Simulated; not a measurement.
# PrBRh3, PBE: a self-consistent calculation at fixed positions

Program: an electronic-structure code (development build), plane waves with its own PAW datasets. The cell is strained, with displaced atoms. It was generated, and needn't be a real material.

## Input

Lengths are in Å, energies in eV and positions fractional. Keys for the starting density, mixing and convergence are left out.

```yaml
crystal:
  lattice:
    - [4.130179, 0.014085, -0.038683]
    - [0.014085, 4.054169, -0.031947]
    - [-0.038683, -0.031947, 4.154397]
  atoms:
    - { symbol: Pr, position: [0.948642, 0.024657, 0.00639] }
    - { symbol: B, position: [0.507013, 0.520649, 0.507668] }
    - { symbol: Rh, position: [0.065479, 0.482974, 0.502772] }
    - { symbol: Rh, position: [0.468563, 0.034953, 0.504823] }
    - { symbol: Rh, position: [0.543824, 0.539576, 0.017835] }
kpoints:
  mp_grid: { grid: [4, 5, 4], shift: [0.0, 0.0, 0.5] }
magnetization:
  spin_polarized: true
scf:
  occupations: { method: fermi_dirac }
hamiltonian:
  pseudopotentials: { kind: paw }
  xc: pbe
basis:
  ecutwfc: 420
```

## Result

- Free energy: -26300.9747 eV per cell, -5260.1949 eV per atom (its zero depends on the PAW datasets)
- Energy extrapolated to zero smearing: -26300.8597 eV per cell
- Valence electrons: 67
- k-points at the start of the run: 40
- Spin: collinear
- Total spin moment of the cell: about 1.4 μB

Electrons near each atom are the smooth valence density's integral over a sphere (radii in Å: Pr 1.40, B 1.15, Rh 1.40). The spheres may overlap, only waves up to 11 Å⁻¹ are summed, and the values aren't ionic charges. The spin moments are the program's own, from other spheres that don't overlap.

| Atom | Electrons | Spin moment, μB |
|---|---|---|
| Pr 1 | 10.76 | 1.57 |
| B 2 | 3.84 | 0.00 |
| Rh 3 | 16.82 | -0.08 |
| Rh 4 | 16.78 | -0.08 |
| Rh 5 | 16.69 | -0.09 |

Long-wave Fourier components of the smooth valence density, as the integral over the cell of the density times exp(-iG·r), in electrons:

| h k l | d, Å | Re | Im |
|---|---|---|---|
| 0 0 1 | 4.154 | -7.16 | -1.09 |
| 1 0 0 | 4.130 | -7.84 | -1.63 |
| 0 1 0 | 4.054 | -6.97 | -2.01 |
| 1 0 -1 | 2.956 | -3.45 | 10.2 |
| 0 1 -1 | 2.924 | -3.64 | 4.00 |
| 1 1 0 | 2.903 | -4.83 | -1.14 |
| 1 0 1 | 2.902 | -2.43 | 11.5 |
| 1 -1 0 | 2.883 | -2.16 | 3.24 |
| 0 1 1 | 2.879 | -3.00 | 5.93 |
| 1 1 -1 | 2.407 | 27.5 | -4.99 |
| 1 -1 -1 | 2.371 | 25.7 | 1.96 |
| 1 -1 1 | 2.366 | 25.8 | -0.85 |
| 1 1 1 | 2.353 | 25.6 | -7.49 |
| 0 0 2 | 2.077 | 24.2 | -2.52 |

This state isn't known to be the ground state. An open f shell has many self-consistent states, and a run often ends in a higher one.
